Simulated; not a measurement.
# NiO3Be, B3LYP: a self-consistent calculation at fixed positions

Program: an electronic-structure code (development build), plane waves with its own PAW datasets. The cell is a known structure type with other elements put in, at an estimated volume. It was generated, and needn't be a real material.

## Input

Lengths are in Å, energies in eV and positions fractional. Keys for the starting density, mixing and convergence are left out.

```yaml
crystal:
  lattice:
    - [3.376424, 0.0, 0.0]
    - [0.0, 3.376424, 0.0]
    - [0.0, 0.0, 3.376424]
  atoms:
    - { symbol: Ni, position: [0.5, 0.5, 0.5], spin: 2.0 }
    - { symbol: O, position: [0.5, 0.5, 0.0], spin: 0.0 }
    - { symbol: O, position: [0.0, 0.5, 0.5], spin: 0.0 }
    - { symbol: O, position: [0.5, 0.0, 0.5], spin: 0.0 }
    - { symbol: Be, position: [0.0, 0.0, 0.0], spin: 0.0 }
kpoints:
  mp_grid: { grid: [5, 5, 5], shift: [0, 0, 0] }
magnetization:
  spin_polarized: true
scf:
  occupations: { method: fermi_dirac }
hamiltonian:
  pseudopotentials: { kind: paw }
  xc: b3lyp
basis:
  ecutwfc: 420
```

## Result

- Free energy: -7639.0274 eV per cell, -1527.8055 eV per atom (its zero depends on the PAW datasets)
- Energy extrapolated to zero smearing: -7639.0245 eV per cell
- Valence electrons: 38
- k-points at the start of the run: 10
- Spin: collinear
- Total spin moment of the cell: about -0.1 μB

Electrons near each atom are the smooth valence density's integral over a sphere (radii in Å: Ni 1.38, O 0.95, Be 1.31). The spheres may overlap, only waves up to 11 Å⁻¹ are summed, and the values aren't ionic charges. The spin moments are the program's own, from other spheres that don't overlap.

| Atom | Electrons | Spin moment, μB |
|---|---|---|
| Ni 1 | 21.76 | 0.11 |
| O 2 | 5.95 | -0.10 |
| O 3 | 5.95 | -0.09 |
| O 4 | 5.97 | -0.01 |
| Be 5 | 1.03 | 0.01 |

Long-wave Fourier components of the smooth valence density, as its integral over the cell times exp(-iG·r), in electrons:

| h k l | d, Å | Re | Im |
|---|---|---|---|
| 0 0 1 | 3.376 | -18.4 | 0.00 |
| 0 1 0 | 3.376 | -18.3 | 0.00 |
| 1 0 0 | 3.376 | -18.4 | 0.00 |
| 0 1 1 | 2.388 | 7.96 | 0.00 |
| 0 1 -1 | 2.388 | 7.96 | 0.00 |
| 1 0 1 | 2.388 | 7.97 | 0.00 |
| 1 0 -1 | 2.388 | 7.97 | 0.00 |
| 1 1 0 | 2.388 | 7.96 | 0.00 |
| 1 -1 0 | 2.388 | 7.96 | 0.00 |
| 1 1 1 | 1.949 | -1.35 | 0.00 |
| 1 1 -1 | 1.949 | -1.35 | 0.00 |
| 1 -1 1 | 1.949 | -1.35 | 0.00 |
| 1 -1 -1 | 1.949 | -1.35 | 0.00 |
| 0 0 2 | 1.688 | 15.8 | 0.00 |

This state isn't known to be the ground state.
